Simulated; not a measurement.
# Pr2Mn2Si2, PBE +U: a self-consistent calculation at fixed positions

Program: an electronic-structure code (development build), plane waves with its own PAW datasets. The cell is a known structure type with other elements put in, at an estimated volume. It was generated, and needn't be a real material.

## Input

Lengths are in Å, energies in eV and positions fractional. Keys for the starting density, mixing and convergence are left out.

```yaml
crystal:
  lattice:
    - [4.11938998, 0.0, 0.0]
    - [0.0, 4.11938998, 0.0]
    - [0.0, 0.0, 7.33204156]
  atoms:
    - { symbol: Pr, position: [0.0, 0.5, 0.666], spin: 2.0 }
    - { symbol: Pr, position: [0.5, 0.0, 0.334], spin: 2.0 }
    - { symbol: Mn, position: [0.0, 0.0, 0.0], spin: 4.5 }
    - { symbol: Mn, position: [0.5, 0.5, 0.0], spin: 4.5 }
    - { symbol: Si, position: [0.0, 0.5, 0.216], spin: 0.0 }
    - { symbol: Si, position: [0.5, 0.0, 0.784], spin: 0.0 }
kpoints:
  mp_grid: { grid: [5, 5, 3], shift: [0.0, 0.0, 0.5] }
magnetization:
  spin_polarized: true
scf:
  occupations: { method: fermi_dirac, width: 0.0285 }
  lower_state_search: full
hamiltonian:
  pseudopotentials: { kind: paw }
  xc: pbe
  hubbard:
    projectors: all-electron-ortho-atomic
    sites:
      - { species: Mn, l: d, u: 6.5, j: 0.75 }
      - { species: Pr, l: f, u: 5.9, j: 0.83 }
basis:
  ecutwfc: 420
```

## Result

- Free energy: -22936.0500 eV per cell, -3822.6750 eV per atom (its zero depends on the PAW datasets)
- Energy extrapolated to zero smearing: -22936.0456 eV per cell
- Valence electrons: 64
- k-points at the start of the run: 38 (the crystal's symmetry wasn't imposed)
- Spin: collinear
- Total spin moment of the cell: about 5.4 μB

Electrons near each atom are the smooth valence density's integral over a sphere (radii in Å: Pr 1.40, Mn 1.40, Si 1.40). The spheres may overlap, only waves up to 11 Å⁻¹ are summed, and the values aren't ionic charges. The spin moments are the program's own, from other spheres that don't overlap.

| Atom | Electrons | Spin moment, μB |
|---|---|---|
| Pr 1 | 10.46 | 2.21 |
| Pr 2 | 10.46 | 2.21 |
| Mn 3 | 14.24 | 4.31 |
| Mn 4 | 14.25 | -4.25 |
| Si 5 | 3.52 | -0.03 |
| Si 6 | 3.52 | -0.03 |

Long-wave Fourier components of the smooth valence density, as its integral over the cell times exp(-iG·r), in electrons:

| h k l | d, Å | Re | Im |
|---|---|---|---|
| 0 0 1 | 7.332 | 18.1 | 0.00 |
| 0 0 2 | 3.666 | 12.4 | 0.00 |
| 0 1 1 | 3.591 | -0.03 | -8.69 |
| 0 1 -1 | 3.591 | -0.03 | 8.69 |
| 1 0 1 | 3.591 | -0.03 | 8.69 |
| 1 0 -1 | 3.591 | -0.03 | -8.69 |
| 1 1 0 | 2.913 | 7.61 | 0.00 |
| 1 -1 0 | 2.913 | 7.62 | 0.00 |
| 0 1 2 | 2.739 | 0.00 | 9.11 |
| 0 1 -2 | 2.739 | 0.00 | -9.11 |
| 1 0 2 | 2.739 | 0.00 | -9.11 |
| 1 0 -2 | 2.739 | 0.00 | 9.11 |
| 1 1 1 | 2.707 | 23.7 | 0.00 |
| 1 1 -1 | 2.707 | 23.7 | 0.00 |

This state isn't known to be the ground state. An open f shell has many self-consistent states, and a run often ends in a higher one.
